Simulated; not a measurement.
# Ga9K3, a composed functional: a self-consistent calculation at fixed positions

Program: an electronic-structure code (development build), plane waves with its own PAW datasets. The cell is strained, with displaced atoms. It was generated, and needn't be a real material.

## Input

Lengths are in Å, energies in eV and positions fractional. Keys for the starting density, mixing and convergence are left out.

```yaml
crystal:
  lattice:
    - [0.031232, 6.341757, 0.001669]
    - [6.341774, 0.031232, 0.026453]
    - [3.155324, 3.184527, -7.455457]
  atoms:
    - { symbol: Ga, position: [0.39497, 0.710341, 0.199325] }
    - { symbol: Ga, position: [0.313909, 0.630313, 0.780665] }
    - { symbol: Ga, position: [0.394674, 0.074612, 0.199207] }
    - { symbol: Ga, position: [0.91401, 0.624855, 0.767299] }
    - { symbol: Ga, position: [0.197914, 0.436994, 0.545843] }
    - { symbol: Ga, position: [0.546751, 0.760639, 0.453612] }
    - { symbol: Ga, position: [0.236124, 0.018235, 0.536973] }
    - { symbol: Ga, position: [0.995767, 0.805201, 0.436501] }
    - { symbol: K, position: [0.854087, 0.369275, 0.242204] }
    - { symbol: K, position: [0.623989, 0.143919, 0.746081] }
    - { symbol: K, position: [0.014562, 0.990602, 0.987896] }
    - { symbol: Ga, position: [0.506518, 0.526294, 0.997034] }
kpoints:
  mp_grid: { grid: [3, 3, 3], shift: [0.5, 0.5, 0.0] }
magnetization:
  spin_polarized: false
scf:
  occupations: { method: fermi_dirac }
  lower_state_search: "off"
hamiltonian:
  pseudopotentials: { kind: paw }
  xc:
    exchange: { pbe: { weight: 1.0, kappa: 0.706, mu: 0.1774 } }
    correlation: lda
basis:
  ecutwfc: 420
```

## Result

- Free energy: -38815.7823 eV per cell, -3234.6485 eV per atom (its zero depends on the PAW datasets)
- Energy extrapolated to zero smearing: -38815.7748 eV per cell
- Valence electrons: 144
- k-points at the start of the run: 14
- Spin: not polarised

Electrons near each atom are the smooth valence density's integral over a sphere (radii in Å: Ga 1.40, K 1.40). The spheres may overlap, only waves up to 11 Å⁻¹ are summed, and the values aren't ionic charges.

| Atom | Electrons |
|---|---|
| Ga 1 | 12.17 |
| Ga 2 | 12.08 |
| Ga 3 | 12.11 |
| Ga 4 | 12.09 |
| Ga 5 | 12.02 |
| Ga 6 | 12.05 |
| Ga 7 | 12.09 |
| Ga 8 | 12.07 |
| K 9 | 7.86 |
| K 10 | 7.86 |
| K 11 | 7.85 |
| Ga 12 | 12.16 |

Long-wave Fourier components of the smooth valence density, as its integral over the cell times exp(-iG·r), in electrons:

| h k l | d, Å | Re | Im |
|---|---|---|---|
| 0 0 1 | 7.469 | -14.8 | -0.20 |
| 0 1 0 | 5.855 | -7.76 | 30.7 |
| 1 0 0 | 5.838 | -12.8 | -27.2 |
| 1 0 1 | 5.836 | -15.6 | 26.0 |
| 0 1 1 | 5.820 | -11.3 | -24.4 |
| 1 1 1 | 4.506 | -1.07 | -2.13 |
| 1 -1 0 | 4.462 | -2.32 | -0.91 |
| 0 1 -1 | 3.932 | -8.11 | 6.35 |
| 1 0 -1 | 3.917 | -11.8 | -1.60 |
| 1 0 2 | 3.916 | -9.19 | 0.19 |
| 0 1 2 | 3.901 | -8.70 | -0.18 |
| 1 1 0 | 3.869 | 7.88 | -6.93 |
| 1 1 2 | 3.848 | 0.74 | 2.61 |
| 1 -1 1 | 3.840 | 3.35 | 0.94 |

This state isn't known to be the ground state.
